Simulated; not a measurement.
# Co2NaVCl6, PBE: a self-consistent calculation at fixed positions

Program: an electronic-structure code (development build), plane waves with its own PAW datasets. The cell is a known structure type with other elements put in, at an estimated volume. It was generated, and needn't be a real material.

## Input

Lengths are in Å, energies in eV and positions fractional. Keys for the starting density, mixing and convergence are left out.

```yaml
crystal:
  lattice:
    - [0.0, 4.798929, 4.798929]
    - [4.798929, 0.0, 4.798929]
    - [4.798929, 4.798929, 0.0]
  atoms:
    - { symbol: Co, position: [0.25, 0.25, 0.25] }
    - { symbol: Co, position: [0.75, 0.75, 0.75] }
    - { symbol: Na, position: [0.5, 0.5, 0.5] }
    - { symbol: V, position: [0.0, 0.0, 0.0] }
    - { symbol: Cl, position: [0.23135, 0.76865, 0.76865] }
    - { symbol: Cl, position: [0.76865, 0.23135, 0.76865] }
    - { symbol: Cl, position: [0.76865, 0.23135, 0.23135] }
    - { symbol: Cl, position: [0.23135, 0.76865, 0.23135] }
    - { symbol: Cl, position: [0.76865, 0.76865, 0.23135] }
    - { symbol: Cl, position: [0.23135, 0.23135, 0.76865] }
kpoints:
  mp_grid: { grid: [3, 3, 3], shift: [0.0, 0.0, 0.0] }
magnetization:
  spin_polarized: false
scf:
  occupations: { method: fermi_dirac }
  lower_state_search: "off"
hamiltonian:
  pseudopotentials: { kind: paw }
  xc: pbe
basis:
  ecutwfc: 420
```

## Result

- Free energy: -21128.1000 eV per cell, -2112.8100 eV per atom (its zero depends on the PAW datasets)
- Energy extrapolated to zero smearing: -21127.5779 eV per cell
- Valence electrons: 98
- k-points at the start of the run: 4
- Spin: not polarised

Electrons near each atom are the smooth valence density's integral over a sphere (radii in Å: Co 1.39, Na 1.40, V 1.40, Cl 1.28). The spheres may overlap, only waves up to 11 Å⁻¹ are summed, and the values aren't ionic charges.

| Atom | Electrons |
|---|---|
| Co 1 | 15.67 |
| Co 2 | 15.67 |
| Na 3 | 8.46 |
| V 4 | 12.92 |
| Cl 5 | 6.27 |
| Cl 6 | 6.27 |
| Cl 7 | 6.27 |
| Cl 8 | 6.27 |
| Cl 9 | 6.27 |
| Cl 10 | 6.27 |

Long-wave Fourier components of the smooth valence density, as its integral over the cell times exp(-iG·r), in electrons:

| h k l | d, Å | Re | Im |
|---|---|---|---|
| 0 0 1 | 5.541 | 7.14 | 0.00 |
| 0 1 0 | 5.541 | 7.14 | 0.00 |
| 1 0 0 | 5.541 | 7.14 | 0.00 |
| 1 1 1 | 5.541 | 7.14 | 0.00 |
| 0 1 1 | 4.799 | -0.29 | 0.00 |
| 1 0 1 | 4.799 | -0.29 | 0.00 |
| 1 1 0 | 4.799 | -0.29 | 0.00 |
| 0 1 -1 | 3.393 | 34.6 | 0.00 |
| 1 0 -1 | 3.393 | 34.6 | 0.00 |
| 1 1 2 | 3.393 | 34.6 | 0.00 |
| 1 -1 0 | 3.393 | 34.6 | 0.00 |
| 1 2 1 | 3.393 | 34.6 | 0.00 |
| 2 1 1 | 3.393 | 34.6 | 0.00 |
| 0 1 2 | 2.894 | 0.79 | 0.00 |

This state isn't known to be the ground state.
